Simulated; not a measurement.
# S8Mo5K, a composed functional: a self-consistent calculation at fixed positions

Program: an electronic-structure code (development build), plane waves with its own PAW datasets. The cell is a crystal's, with a point defect. It was generated, and needn't be a real material.

## Input

Lengths are in Å, energies in eV and positions fractional. Keys for the starting density, mixing and convergence are left out.

```yaml
crystal:
  lattice:
    - [-0.072291, 3.532718, -0.046005]
    - [9.21192, -1.953108, 0.25938]
    - [2.043788, 0.065425, -8.550072]
  atoms:
    - { symbol: S, position: [0.252744, 0.478054, 0.844808] }
    - { symbol: Mo, position: [0.778672, 0.530156, 0.163368] }
    - { symbol: K, position: [0.48639, 0.992328, 0.497812] }
    - { symbol: S, position: [0.180521, 0.337905, 0.509038] }
    - { symbol: S, position: [0.82279, 0.661314, 0.48631] }
    - { symbol: S, position: [0.089747, 0.171131, 0.174217] }
    - { symbol: S, position: [0.90002, 0.82068, 0.83102] }
    - { symbol: S, position: [0.576194, 0.146874, 0.855135] }
    - { symbol: S, position: [0.413955, 0.85637, 0.146282] }
    - { symbol: Mo, position: [0.257916, 0.594586, 0.342818] }
    - { symbol: S, position: [0.706275, 0.416529, 0.664647] }
    - { symbol: Mo, position: [0.337795, 0.692192, 0.990136] }
    - { symbol: Mo, position: [0.661143, 0.312662, 0.018349] }
    - { symbol: Mo, position: [0.017599, 0.006595, 0.010815] }
kpoints:
  mp_grid: { grid: [5, 2, 2], shift: [0.5, 0.0, 0.5] }
magnetization:
  spin_polarized: false
scf:
  occupations: { method: fermi_dirac }
  lower_state_search: "off"
hamiltonian:
  pseudopotentials: { kind: paw }
  xc: { exchange: rpbe, correlation: vwn5 }
basis:
  ecutwfc: 420
```

## Result

- Free energy: -33991.7213 eV per cell, -2427.9801 eV per atom (its zero depends on the PAW datasets)
- Energy extrapolated to zero smearing: -33991.5564 eV per cell
- Valence electrons: 127
- k-points at the start of the run: 10
- Spin: not polarised

Electrons near each atom are the smooth valence density's integral over a sphere (radii in Å: S 1.32, Mo 1.40, K 1.40). The spheres may overlap, only waves up to 11 Å⁻¹ are summed, and the values aren't ionic charges.

| Atom | Electrons |
|---|---|
| S 1 | 5.42 |
| Mo 2 | 13.01 |
| K 3 | 7.81 |
| S 4 | 5.28 |
| S 5 | 5.56 |
| S 6 | 5.63 |
| S 7 | 5.53 |
| S 8 | 5.62 |
| S 9 | 5.77 |
| Mo 10 | 13.00 |
| S 11 | 5.22 |
| Mo 12 | 12.98 |
| Mo 13 | 12.80 |
| Mo 14 | 12.89 |

Long-wave Fourier components of the smooth valence density, as its integral over the cell times exp(-iG·r), in electrons:

| h k l | d, Å | Re | Im |
|---|---|---|---|
| 0 1 0 | 8.972 | -16.2 | 6.31 |
| 0 0 1 | 8.598 | 31.2 | -14.6 |
| 0 1 1 | 6.975 | 13.1 | 7.84 |
| 0 1 -1 | 5.649 | -1.76 | -11.8 |
| 0 2 0 | 4.486 | 10.6 | -9.13 |
| 0 2 1 | 4.367 | -20.9 | -6.28 |
| 0 0 2 | 4.299 | 25.7 | -1.38 |
| 0 1 2 | 4.235 | 3.71 | -2.27 |
| 0 2 -1 | 3.676 | 6.27 | 7.76 |
| 0 1 -2 | 3.596 | 19.2 | -1.15 |
| 1 -1 0 | 3.493 | -8.94 | -2.53 |
| 0 2 2 | 3.487 | 5.10 | -0.29 |
| 1 0 0 | 3.434 | -3.21 | -1.78 |
| 1 0 1 | 3.261 | -0.78 | 3.15 |

This state isn't known to be the ground state.
